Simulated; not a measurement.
# AgO3Pr2, r2SCAN +U: a self-consistent calculation at fixed positions

Program: an electronic-structure code (development build), plane waves with its own PAW datasets. The cell is a crystal's, with a point defect. It was generated, and needn't be a real material.

## Input

Lengths are in Å, energies in eV and positions fractional. Keys for the starting density, mixing and convergence are left out.

```yaml
crystal:
  lattice:
    - [-0.001972, 4.078192, -0.014625]
    - [4.214721, -0.001972, -0.103687]
    - [2.266217, 2.060656, -6.347339]
  atoms:
    - { symbol: Ag, position: [0.987893, 0.988987, 0.005989], spin: 0.0 }
    - { symbol: O, position: [0.992383, 0.501312, 0.003872], spin: 0.0 }
    - { symbol: O, position: [0.741204, 0.23514, 0.507877], spin: 0.0 }
    - { symbol: O, position: [0.262948, 0.750128, 0.508645], spin: 0.0 }
    - { symbol: Pr, position: [0.357055, 0.356598, 0.285155], spin: 2.0 }
    - { symbol: Pr, position: [0.635047, 0.665874, 0.694458], spin: 2.0 }
kpoints:
  mp_grid: { grid: [5, 5, 3], shift: [0.0, 0.0, 0.0] }
magnetization:
  spin_polarized: true
scf:
  occupations: { method: fermi_dirac }
hamiltonian:
  pseudopotentials: { kind: paw }
  xc: r2scan
  hubbard:
    projectors: all-electron-ortho-atomic
    sites: [{ species: Pr, l: f, u_eff: 5.22 }]
total_charge: 2
basis:
  ecutwfc: 500
```

## Result

- Free energy: -23235.2324 eV per cell, -3872.5387 eV per atom (its zero depends on the PAW datasets)
- Energy extrapolated to zero smearing: -23235.1910 eV per cell
- Valence electrons: 61
- k-points at the start of the run: 38
- Spin: collinear
- Total spin moment of the cell: about 3.0 μB

Electrons near each atom are the smooth valence density's integral over a sphere (radii in Å: Ag 1.40, O 0.95, Pr 1.40). The spheres may overlap, only waves up to 11 Å⁻¹ are summed, and the values aren't ionic charges. The spin moments are the program's own, from other spheres that don't overlap.

| Atom | Electrons | Spin moment, μB |
|---|---|---|
| Ag 1 | 17.93 | -0.05 |
| O 2 | 5.55 | -0.15 |
| O 3 | 5.56 | -0.39 |
| O 4 | 5.56 | -0.38 |
| Pr 5 | 10.07 | 1.91 |
| Pr 6 | 10.18 | 1.80 |

Long-wave Fourier components of the smooth valence density, as its integral over the cell times exp(-iG·r), in electrons:

| h k l | d, Å | Re | Im |
|---|---|---|---|
| 0 0 1 | 6.282 | 5.44 | -0.53 |
| 0 1 1 | 4.054 | -0.66 | 0.71 |
| 0 1 0 | 3.934 | 1.52 | 1.69 |
| 1 0 1 | 3.887 | 12.3 | -0.10 |
| 1 0 0 | 3.871 | 9.50 | 1.15 |
| 0 0 2 | 3.141 | 16.9 | -3.47 |
| 0 1 2 | 3.046 | 19.1 | 0.76 |
| 1 0 2 | 2.932 | 26.3 | 1.62 |
| 1 -1 0 | 2.931 | 9.76 | 1.40 |
| 1 1 1 | 2.928 | 9.81 | 1.63 |
| 1 0 -1 | 2.911 | 27.0 | 1.36 |
| 0 1 -1 | 2.898 | 17.4 | -0.13 |
| 1 1 2 | 2.695 | 13.0 | 0.03 |
| 1 -1 -1 | 2.687 | 14.1 | 0.04 |

This state isn't known to be the ground state. An open f shell has many self-consistent states, and a run often ends in a higher one.
